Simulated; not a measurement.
# Ba3Ge2Br2B5, r2SCAN: a self-consistent calculation at fixed positions

Program: an electronic-structure code (development build), plane waves with its own PAW datasets. The cell is a known structure type with other elements put in, at an estimated volume. It was generated, and needn't be a real material.

## Input

Lengths are in Å, energies in eV and positions fractional. Keys for the starting density, mixing and convergence are left out.

```yaml
crystal:
  lattice:
    - [0.0, 4.118877, 0.0]
    - [4.118877, 0.0, 0.0]
    - [2.059438, 2.059438, -12.515205]
  atoms:
    - { symbol: Ba, position: [0.5, 0.5, 0.0] }
    - { symbol: Ba, position: [0.3448, 0.3448, 0.3104] }
    - { symbol: Ba, position: [0.6552, 0.6552, 0.6896] }
    - { symbol: Ge, position: [0.0794, 0.0794, 0.8412] }
    - { symbol: Ge, position: [0.9206, 0.9206, 0.1588] }
    - { symbol: Br, position: [0.2048, 0.2048, 0.5904] }
    - { symbol: Br, position: [0.7952, 0.7952, 0.4096] }
    - { symbol: B, position: [0.5896, 0.0896, 0.8208] }
    - { symbol: B, position: [0.0896, 0.5896, 0.8208] }
    - { symbol: B, position: [0.4104, 0.9104, 0.1792] }
    - { symbol: B, position: [0.9104, 0.4104, 0.1792] }
    - { symbol: B, position: [0.0, 0.0, 0.0] }
kpoints:
  mp_grid: { grid: [5, 5, 2], shift: [0.0, 0.0, 0.5] }
magnetization:
  spin_polarized: false
scf:
  occupations: { method: fermi_dirac }
  lower_state_search: "off"
hamiltonian:
  pseudopotentials: { kind: paw }
  xc: r2scan
basis:
  ecutwfc: 500
```

## Result

- Free energy: -32861.9111 eV per cell, -2738.4926 eV per atom (its zero depends on the PAW datasets)
- Energy extrapolated to zero smearing: -32861.8078 eV per cell
- Valence electrons: 87
- k-points at the start of the run: 15
- Spin: not polarised

Electrons near each atom are the smooth valence density's integral over a sphere (radii in Å: Ba 1.40, Ge 1.40, Br 1.40, B 1.15). The spheres may overlap, only waves up to 11 Å⁻¹ are summed, and the values aren't ionic charges.

| Atom | Electrons |
|---|---|
| Ba 1 | 7.53 |
| Ba 2 | 7.58 |
| Ba 3 | 7.58 |
| Ge 4 | 13.75 |
| Ge 5 | 13.75 |
| Br 6 | 6.20 |
| Br 7 | 6.20 |
| B 8 | 2.74 |
| B 9 | 2.74 |
| B 10 | 2.74 |
| B 11 | 2.74 |
| B 12 | 2.80 |

Long-wave Fourier components of the smooth valence density, as its integral over the cell times exp(-iG·r), in electrons:

| h k l | d, Å | Re | Im |
|---|---|---|---|
| 0 0 1 | 12.515 | 13.8 | 0.00 |
| 0 0 2 | 6.258 | -12.8 | 0.00 |
| 0 0 3 | 4.172 | -11.4 | 0.00 |
| 0 1 0 | 4.064 | 12.6 | 0.00 |
| 0 1 1 | 4.064 | 12.6 | 0.00 |
| 1 0 0 | 4.064 | 12.6 | 0.00 |
| 1 0 1 | 4.064 | 12.6 | 0.00 |
| 0 1 2 | 3.693 | 1.98 | 0.00 |
| 0 1 -1 | 3.693 | 1.98 | 0.00 |
| 1 0 2 | 3.693 | 1.98 | 0.00 |
| 1 0 -1 | 3.693 | 1.98 | 0.00 |
| 0 1 3 | 3.181 | -13.0 | 0.00 |
| 0 1 -2 | 3.181 | -13.0 | 0.00 |
| 1 0 3 | 3.181 | -13.0 | 0.00 |

This state isn't known to be the ground state.
